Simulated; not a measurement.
# Pt3Zn, PBE: a self-consistent calculation at fixed positions

Program: an electronic-structure code (development build), plane waves with its own PAW datasets. The cell matches entry 1522607 of the Crystallography Open Database, at 0.984 times its volume per atom.

## Input

Lengths are in Å, energies in eV and positions fractional. Keys for the starting density, mixing and convergence are left out.

```yaml
crystal:
  lattice:
    - [3.872002, 0.0, 0.0]
    - [0.0, 3.872002, 0.0]
    - [0.0, 0.0, 3.872002]
  atoms:
    - { symbol: Pt, position: [0.0, 0.5, 0.5] }
    - { symbol: Pt, position: [0.5, 0.0, 0.5] }
    - { symbol: Pt, position: [0.5, 0.5, 0.0] }
    - { symbol: Zn, position: [0.0, 0.0, 0.0] }
kpoints:
  mp_grid: { grid: [5, 5, 5], shift: [0.5, 0.5, 0.5] }
magnetization:
  spin_polarized: false
scf:
  occupations: { method: fermi_dirac }
  lower_state_search: "off"
hamiltonian:
  pseudopotentials: { kind: paw }
  xc: pbe
basis:
  ecutwfc: 420
```

## Result

- Free energy: -40889.3677 eV per cell, -10222.3419 eV per atom (its zero depends on the PAW datasets)
- Energy extrapolated to zero smearing: -40889.3269 eV per cell
- Valence electrons: 66
- k-points at the start of the run: 10
- Spin: not polarised

Electrons near each atom are the smooth valence density's integral over a sphere (radii in Å: Pt 1.40, Zn 1.40). The spheres may overlap, only waves up to 11 Å⁻¹ are summed, and the values aren't ionic charges.

| Atom | Electrons |
|---|---|
| Pt 1 | 17.14 |
| Pt 2 | 17.14 |
| Pt 3 | 17.14 |
| Zn 4 | 11.53 |

Long-wave Fourier components of the smooth valence density, as its integral over the cell times exp(-iG·r), in electrons:

| h k l | d, Å | Re | Im |
|---|---|---|---|
| 0 0 1 | 3.872 | -3.62 | 0.00 |
| 0 1 0 | 3.872 | -3.62 | 0.00 |
| 1 0 0 | 3.872 | -3.62 | 0.00 |
| 0 1 1 | 2.738 | -1.91 | 0.00 |
| 0 1 -1 | 2.738 | -1.91 | 0.00 |
| 1 0 1 | 2.738 | -1.91 | 0.00 |
| 1 0 -1 | 2.738 | -1.91 | 0.00 |
| 1 1 0 | 2.738 | -1.91 | 0.00 |
| 1 -1 0 | 2.738 | -1.91 | 0.00 |
| 1 1 1 | 2.236 | 29.8 | 0.00 |
| 1 1 -1 | 2.236 | 29.8 | 0.00 |
| 1 -1 1 | 2.236 | 29.8 | 0.00 |
| 1 -1 -1 | 2.236 | 29.8 | 0.00 |
| 0 0 2 | 1.936 | 24.2 | 0.00 |

This state isn't known to be the ground state.
